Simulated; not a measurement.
# Nd2O6V2, PBE: a self-consistent calculation at fixed positions

Program: an electronic-structure code (development build), plane waves with its own PAW datasets. The cell is strained, with displaced atoms. It was generated, and needn't be a real material.

## Input

Lengths are in Å, energies in eV and positions fractional. Keys for the starting density, mixing and convergence are left out.

```yaml
crystal:
  lattice:
    - [7.639317, -0.086391, 0.163798]
    - [-0.043195, 3.747073, 0.157184]
    - [0.081899, 0.157184, 4.131924]
  atoms:
    - { symbol: Nd, position: [0.985122, 0.993192, 0.995986] }
    - { symbol: Nd, position: [0.486805, 0.991945, 0.008758] }
    - { symbol: O, position: [0.267669, 0.519983, 0.031279] }
    - { symbol: O, position: [0.753769, 0.477762, 0.992222] }
    - { symbol: O, position: [0.006114, 0.483792, 0.52875] }
    - { symbol: O, position: [0.4934, 0.501745, 0.490018] }
    - { symbol: O, position: [0.249855, 0.999696, 0.514716] }
    - { symbol: O, position: [0.76442, 0.007057, 0.480354] }
    - { symbol: V, position: [0.241166, 0.511405, 0.525269] }
    - { symbol: V, position: [0.753103, 0.511131, 0.506334] }
kpoints:
  mp_grid: { grid: [3, 5, 5], shift: [0.5, 0.5, 0.5] }
magnetization:
  spin_polarized: false
scf:
  occupations: { method: fermi_dirac }
  lower_state_search: "off"
hamiltonian:
  pseudopotentials: { kind: paw }
  xc: pbe
basis:
  ecutwfc: 420
```

## Result

- Free energy: -23900.4598 eV per cell, -2390.0460 eV per atom (its zero depends on the PAW datasets)
- Energy extrapolated to zero smearing: -23899.8571 eV per cell
- Valence electrons: 90
- k-points at the start of the run: 38
- Spin: not polarised

Electrons near each atom are the smooth valence density's integral over a sphere (radii in Å: Nd 1.40, O 0.95, V 1.40). The spheres may overlap, only waves up to 11 Å⁻¹ are summed, and the values aren't ionic charges.

| Atom | Electrons |
|---|---|
| Nd 1 | 11.49 |
| Nd 2 | 11.47 |
| O 3 | 5.68 |
| O 4 | 5.67 |
| O 5 | 5.77 |
| O 6 | 5.71 |
| O 7 | 5.76 |
| O 8 | 5.76 |
| V 9 | 13.68 |
| V 10 | 13.31 |

Long-wave Fourier components of the smooth valence density, as the integral over the cell of the density times exp(-iG·r), in electrons:

| h k l | d, Å | Re | Im |
|---|---|---|---|
| 1 0 0 | 7.633 | 0.89 | -0.30 |
| 0 0 1 | 4.119 | -12.1 | 1.39 |
| 2 0 0 | 3.816 | -12.4 | 4.62 |
| 0 1 0 | 3.737 | -12.3 | 1.39 |
| 1 0 1 | 3.691 | -0.55 | 2.54 |
| 1 0 -1 | 3.562 | -2.39 | -1.49 |
| 1 -1 0 | 3.391 | -1.26 | 1.04 |
| 1 1 0 | 3.324 | 1.73 | -0.25 |
| 0 1 1 | 2.886 | 19.9 | -1.83 |
| 2 0 1 | 2.861 | 20.0 | 2.61 |
| 2 0 -1 | 2.742 | 18.0 | 3.44 |
| 1 1 1 | 2.709 | 2.41 | -0.67 |
| 2 -1 0 | 2.705 | 18.2 | 2.87 |
| 1 -1 -1 | 2.690 | -1.37 | 0.20 |

This state isn't known to be the ground state. Spin polarisation was switched off, and a magnetic state may lie much lower.
